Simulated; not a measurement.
# Mg6Ce2, PBE: a self-consistent calculation at fixed positions

Program: an electronic-structure code (development build), plane waves with its own PAW datasets. The cell is strained, with displaced atoms. It was generated, and needn't be a real material.

## Input

Lengths are in Å, energies in eV and positions fractional. Keys for the starting density, mixing and convergence are left out.

```yaml
crystal:
  lattice:
    - [-3.668157, 7.238002, 3.64834]
    - [3.769187, 0.04804, 3.65329]
    - [3.815022, 3.691331, 0.002205]
  atoms:
    - { symbol: Mg, position: [0.124995, 0.434159, 0.277714] }
    - { symbol: Mg, position: [0.635868, 0.817307, 0.281381] }
    - { symbol: Mg, position: [0.362831, 0.085431, 0.81163] }
    - { symbol: Mg, position: [0.860502, 0.599888, 0.772752] }
    - { symbol: Mg, position: [0.267473, 0.80083, 0.482445] }
    - { symbol: Mg, position: [0.750359, 0.181027, 0.543092] }
    - { symbol: Ce, position: [0.995503, 0.997691, 0.970658], spin: 1.0 }
    - { symbol: Ce, position: [0.523178, 0.436778, 0.014914], spin: -1.0 }
kpoints:
  mp_grid: { grid: [2, 4, 4], shift: [0.5, 0.5, 0.0] }
magnetization:
  spin_polarized: true
scf:
  occupations: { method: fermi_dirac }
hamiltonian:
  pseudopotentials: { kind: paw }
  xc: pbe
basis:
  ecutwfc: 420
```

## Result

- Free energy: -24693.4530 eV per cell, -3086.6816 eV per atom (its zero depends on the PAW datasets)
- Energy extrapolated to zero smearing: -24693.2090 eV per cell
- Valence electrons: 84
- k-points at the start of the run: 16
- Spin: collinear
- Total spin moment of the cell: about 0.0 μB

Electrons near each atom are the smooth valence density's integral over a sphere (radii in Å: Mg 1.40, Ce 1.40). The spheres may overlap, only waves up to 11 Å⁻¹ are summed, and the values aren't ionic charges. The spin moments are the program's own, from other spheres that don't overlap.

| Atom | Electrons | Spin moment, μB |
|---|---|---|
| Mg 1 | 8.97 | 0.01 |
| Mg 2 | 9.01 | 0.00 |
| Mg 3 | 8.96 | 0.00 |
| Mg 4 | 9.02 | 0.00 |
| Mg 5 | 8.88 | 0.00 |
| Mg 6 | 8.91 | 0.00 |
| Ce 7 | 9.42 | 0.91 |
| Ce 8 | 9.41 | -0.88 |

Long-wave Fourier components of the smooth valence density, as its integral over the cell times exp(-iG·r), in electrons:

| h k l | d, Å | Re | Im |
|---|---|---|---|
| 1 0 0 | 8.434 | -0.54 | 2.42 |
| 0 1 1 | 4.549 | 2.78 | 1.58 |
| 1 0 1 | 4.437 | -3.56 | 1.84 |
| 0 1 0 | 4.406 | 2.91 | 2.40 |
| 1 1 1 | 4.294 | 2.12 | 2.89 |
| 0 0 1 | 4.290 | -0.51 | 1.56 |
| 1 -1 0 | 4.221 | -3.70 | -3.03 |
| 2 0 0 | 4.217 | -6.07 | 0.00 |
| 1 -1 -1 | 3.766 | -2.36 | -8.87 |
| 1 1 0 | 3.651 | -3.47 | -2.03 |
| 2 0 1 | 3.642 | -3.60 | 1.57 |
| 1 0 -1 | 3.411 | 2.59 | -1.81 |
| 2 1 1 | 3.366 | 7.12 | -1.85 |
| 2 -1 0 | 3.355 | -6.23 | 9.65 |

This state isn't known to be the ground state. An open f shell has many self-consistent states, and a run often ends in a higher one.
